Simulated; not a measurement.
# Er2Sb2, PBE +U: a self-consistent calculation at fixed positions

Program: an electronic-structure code (development build), plane waves with its own PAW datasets. The cell matches entry 9008629 of the Crystallography Open Database, at 1.013 times its volume per atom.

## Input

Lengths are in Å, energies in eV and positions fractional. Keys for the starting density, mixing and convergence are left out.

```yaml
crystal:
  lattice:
    - [0.0, 3.06599158, 3.06599158]
    - [3.06599158, 0.0, 3.06599158]
    - [6.13198316, 6.13198316, 0.0]
  atoms:
    - { symbol: Er, position: [0.0, 0.0, 0.0], spin: 4.0 }
    - { symbol: Er, position: [0.0, 0.0, 0.5], spin: 4.0 }
    - { symbol: Sb, position: [0.5, 0.5, 0.25], spin: 0.6 }
    - { symbol: Sb, position: [0.5, 0.5, 0.75], spin: 0.6 }
kpoints:
  mp_grid: { grid: [5, 5, 3], shift: [0.5, 0.5, 0.0] }
magnetization:
  spin_polarized: true
scf:
  occupations: { method: methfessel_paxton, width: 0.0283 }
  lower_state_search: "off"
hamiltonian:
  pseudopotentials: { kind: paw }
  xc: pbe
  hubbard:
    projectors: all-electron-ortho-atomic
    sites: [{ species: Er, l: f, u_eff: 6.29 }]
basis:
  ecutwfc: 420
```

## Result

- Free energy: -37146.2452 eV per cell, -9286.5613 eV per atom (its zero depends on the PAW datasets)
- Valence electrons: 74
- Spin: collinear
- Total spin moment of the cell: about 6.0 μB

Electrons near each atom are the smooth valence density's integral over a sphere (radii in Å: Er 1.40, Sb 1.40). The spheres may overlap, only waves up to 11 Å⁻¹ are summed, and the values aren't ionic charges. The spin moments are the program's own, from other spheres that don't overlap.

| Atom | Electrons | Spin moment, μB |
|---|---|---|
| Er 1 | 19.75 | 3.01 |
| Er 2 | 19.75 | 3.01 |
| Sb 3 | 13.31 | -0.03 |
| Sb 4 | 13.31 | -0.03 |

Long-wave Fourier components of the smooth valence density, as its integral over the cell times exp(-iG·r), in electrons:

| h k l | d, Å | Re | Im |
|---|---|---|---|
| 1 0 0 | 3.540 | 11.3 | 0.00 |
| 0 0 2 | 3.540 | 11.3 | 0.00 |
| 0 1 0 | 3.540 | 11.3 | 0.00 |
| 1 1 2 | 3.540 | 11.3 | 0.00 |
| 0 1 2 | 3.066 | 47.1 | 0.00 |
| 1 0 2 | 3.066 | 47.1 | 0.00 |
| 1 1 0 | 3.066 | 47.1 | 0.00 |
| 0 1 -2 | 2.168 | 34.8 | 0.00 |
| 1 0 -2 | 2.168 | 34.8 | 0.00 |
| 1 -1 0 | 2.168 | 34.8 | 0.00 |
| 1 1 4 | 2.168 | 34.8 | 0.00 |
| 1 2 2 | 2.168 | 34.8 | 0.00 |
| 2 1 2 | 2.168 | 34.8 | 0.00 |
| 1 0 4 | 1.849 | 7.92 | 0.00 |

This state isn't known to be the ground state. An open f shell has many self-consistent states, and a run often ends in a higher one.
